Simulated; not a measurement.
# NdAg2In, PBE: a self-consistent calculation at fixed positions

Program: an electronic-structure code (development build), plane waves with its own PAW datasets. The cell is strained, with displaced atoms. It was generated, and needn't be a real material.

## Input

Lengths are in Å, energies in eV and positions fractional. Keys for the starting density, mixing and convergence are left out.

```yaml
crystal:
  lattice:
    - [-0.005998, 3.551219, 3.545584]
    - [3.561499, -0.008032, 3.547618]
    - [3.549262, 3.541015, 0.004206]
  atoms:
    - { symbol: Nd, position: [0.425858, 0.549181, 0.57261] }
    - { symbol: Ag, position: [0.266943, 0.23821, 0.259802] }
    - { symbol: Ag, position: [0.71399, 0.786126, 0.75995] }
    - { symbol: In, position: [0.076147, 0.983485, 0.975367] }
kpoints:
  mp_grid: { grid: [5, 5, 5], shift: [0.5, 0.5, 0.0] }
magnetization:
  spin_polarized: true
scf:
  occupations: { method: cold, width: 0.0319 }
hamiltonian:
  pseudopotentials: { kind: paw }
  xc: pbe
basis:
  ecutwfc: 420
```

## Result

- Free energy: -28110.2306 eV per cell, -7027.5577 eV per atom (its zero depends on the PAW datasets)
- Energy extrapolated to zero smearing: -28110.2306 eV per cell
- Valence electrons: 65
- k-points at the start of the run: 63
- Spin: collinear
- Total spin moment of the cell: about 3.4 μB

Electrons near each atom are the smooth valence density's integral over a sphere (radii in Å: Nd 1.40, Ag 1.40, In 1.40). The spheres may overlap, only waves up to 11 Å⁻¹ are summed, and the values aren't ionic charges. The spin moments are the program's own, from other spheres that don't overlap.

| Atom | Electrons | Spin moment, μB |
|---|---|---|
| Nd 1 | 11.64 | 3.20 |
| Ag 2 | 18.14 | 0.01 |
| Ag 3 | 18.15 | 0.00 |
| In 4 | 11.54 | 0.00 |

Long-wave Fourier components of the smooth valence density, as its integral over the cell times exp(-iG·r), in electrons:

| h k l | d, Å | Re | Im |
|---|---|---|---|
| 0 1 0 | 4.109 | 5.39 | 3.38 |
| 1 0 0 | 4.106 | -4.59 | -8.72 |
| 1 1 1 | 4.097 | 1.14 | 0.56 |
| 0 0 1 | 4.090 | 1.33 | 5.42 |
| 0 1 1 | 3.558 | -13.6 | 0.55 |
| 1 0 1 | 3.550 | -11.6 | -2.62 |
| 1 1 0 | 3.545 | -12.3 | -1.46 |
| 1 -1 0 | 2.520 | 29.4 | 2.90 |
| 1 2 1 | 2.513 | 31.6 | -6.91 |
| 2 1 1 | 2.509 | 31.1 | -3.57 |
| 1 0 -1 | 2.509 | 29.3 | 2.92 |
| 0 1 -1 | 2.507 | 32.7 | 0.11 |
| 1 1 2 | 2.507 | 31.3 | -6.88 |
| 0 2 1 | 2.148 | -2.28 | 6.38 |

This state isn't known to be the ground state. An open f shell has many self-consistent states, and a run often ends in a higher one.
